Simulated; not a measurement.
# Ba2CePtSe6, a composed functional: a self-consistent calculation at fixed positions

Program: an electronic-structure code (development build), plane waves with its own PAW datasets. The cell is a known structure type with other elements put in, at an estimated volume. It was generated, and needn't be a real material.

## Input

Lengths are in Å, energies in eV and positions fractional. Keys for the starting density, mixing and convergence are left out.

```yaml
crystal:
  lattice:
    - [0.0, 4.892844, 4.892844]
    - [4.892844, 0.0, 4.892844]
    - [4.892844, 4.892844, 0.0]
  atoms:
    - { symbol: Ba, position: [0.25, 0.25, 0.25] }
    - { symbol: Ba, position: [0.75, 0.75, 0.75] }
    - { symbol: Ce, position: [0.5, 0.5, 0.5] }
    - { symbol: Pt, position: [0.0, 0.0, 0.0] }
    - { symbol: Se, position: [0.752, 0.248, 0.248] }
    - { symbol: Se, position: [0.248, 0.752, 0.248] }
    - { symbol: Se, position: [0.248, 0.752, 0.752] }
    - { symbol: Se, position: [0.752, 0.248, 0.752] }
    - { symbol: Se, position: [0.248, 0.248, 0.752] }
    - { symbol: Se, position: [0.752, 0.752, 0.248] }
kpoints:
  mp_grid: { grid: [3, 3, 3], shift: [0.0, 0.0, 0.0] }
magnetization:
  spin_polarized: false
scf:
  occupations: { method: fermi_dirac }
  lower_state_search: standard
hamiltonian:
  pseudopotentials: { kind: paw }
  xc: { exchange: r2scan, correlation: pbe }
basis:
  ecutwfc: 500
```

## Result

- Free energy: -63929.7494 eV per cell, -6392.9749 eV per atom (its zero depends on the PAW datasets)
- Energy extrapolated to zero smearing: -63929.7308 eV per cell
- Valence electrons: 146
- k-points at the start of the run: 4
- Spin: not polarised

Electrons near each atom are the smooth valence density's integral over a sphere (radii in Å: Ba 1.40, Ce 1.40, Pt 1.40, Se 1.40). The spheres may overlap, only waves up to 11 Å⁻¹ are summed, and the values aren't ionic charges.

| Atom | Electrons |
|---|---|
| Ba 1 | 7.32 |
| Ba 2 | 7.32 |
| Ce 3 | 10.14 |
| Pt 4 | 17.37 |
| Se 5 | 15.38 |
| Se 6 | 15.38 |
| Se 7 | 15.38 |
| Se 8 | 15.38 |
| Se 9 | 15.38 |
| Se 10 | 15.38 |

Long-wave Fourier components of the smooth valence density, as its integral over the cell times exp(-iG·r), in electrons:

| h k l | d, Å | Re | Im |
|---|---|---|---|
| 0 0 1 | 5.650 | 7.46 | 0.00 |
| 0 1 0 | 5.650 | 7.46 | 0.00 |
| 1 0 0 | 5.650 | 7.46 | 0.00 |
| 1 1 1 | 5.650 | 7.46 | 0.00 |
| 0 1 1 | 4.893 | 37.5 | 0.00 |
| 1 0 1 | 4.893 | 37.5 | 0.00 |
| 1 1 0 | 4.893 | 37.5 | 0.00 |
| 0 1 -1 | 3.460 | 2.38 | 0.00 |
| 1 0 -1 | 3.460 | 2.38 | 0.00 |
| 1 1 2 | 3.460 | 2.38 | 0.00 |
| 1 2 1 | 3.460 | 2.38 | 0.00 |
| 1 -1 0 | 3.460 | 2.38 | 0.00 |
| 2 1 1 | 3.460 | 2.38 | 0.00 |
| 0 1 2 | 2.950 | 6.05 | 0.00 |

This state isn't known to be the ground state.
